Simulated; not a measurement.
# SiH3, HSE06: a self-consistent calculation at fixed positions

Program: an electronic-structure code (development build), plane waves with its own PAW datasets. The system is an isolated atom, molecule or cluster in a periodic box.

## Input

Lengths are in Å, energies in eV and positions fractional. Keys for the starting density, mixing and convergence are left out.

```yaml
crystal:
  lattice:
    - [10.370796, 0.0, 0.0]
    - [0.0, 12.250807, 0.0]
    - [0.0, 0.0, 12.096619]
  atoms:
    - { symbol: Si, position: [0.461843673, 0.510714076, 0.530255875], spin: 1.0 }
    - { symbol: H, position: [0.503584639, 0.405962122, 0.557415592] }
    - { symbol: H, position: [0.538156327, 0.594037878, 0.587221629] }
    - { symbol: H, position: [0.470158712, 0.533204377, 0.412778371] }
kpoints:
  mp_grid: { grid: [1, 1, 1], shift: [0, 0, 0] }
magnetization:
  spin_polarized: true
scf:
  occupations: { method: fermi_dirac }
hamiltonian:
  pseudopotentials: { kind: paw }
  xc: hse06
basis:
  ecutwfc: 420
```

## Result

- Free energy: -682.1862 eV per cell, -170.5466 eV per atom (its zero depends on the PAW datasets)
- Valence electrons: 7
- k-points at the start of the run: 1
- Spin: collinear
- Total spin moment of the cell: about 1.0 μB

Electrons near each atom are the smooth valence density's integral over a sphere (radii in Å: Si 1.40, H 0.66). The spheres may overlap, only waves up to 11 Å⁻¹ are summed, and the values aren't ionic charges. The spin moments are the program's own, from other spheres that don't overlap.

| Atom | Electrons | Spin moment, μB |
|---|---|---|
| Si 1 | 3.81 | 0.05 |
| H 2 | 0.77 | 0.01 |
| H 3 | 0.73 | 0.01 |
| H 4 | 0.74 | 0.01 |

Long-wave Fourier components of the smooth valence density, as its integral over the cell times exp(-iG·r), in electrons:

| h k l | d, Å | Re | Im |
|---|---|---|---|
| 0 1 0 | 12.251 | -6.26 | 0.47 |
| 0 0 1 | 12.097 | -6.19 | 1.04 |
| 1 0 0 | 10.371 | -6.32 | -0.77 |
| 0 1 1 | 8.608 | 5.51 | -1.20 |
| 0 1 -1 | 8.608 | 5.58 | 0.48 |
| 1 1 0 | 7.915 | 5.63 | 0.34 |
| 1 -1 0 | 7.915 | 5.67 | 1.15 |
| 1 0 1 | 7.873 | 5.53 | -0.23 |
| 1 0 -1 | 7.873 | 5.66 | 1.62 |
| 1 1 1 | 6.623 | -4.92 | 0.30 |
| 1 1 -1 | 6.623 | -5.06 | -1.04 |
| 1 -1 1 | 6.623 | -4.99 | -0.17 |
| 1 -1 -1 | 6.623 | -5.05 | -1.79 |
| 0 2 0 | 6.125 | 4.41 | -0.79 |

This state isn't known to be the ground state.
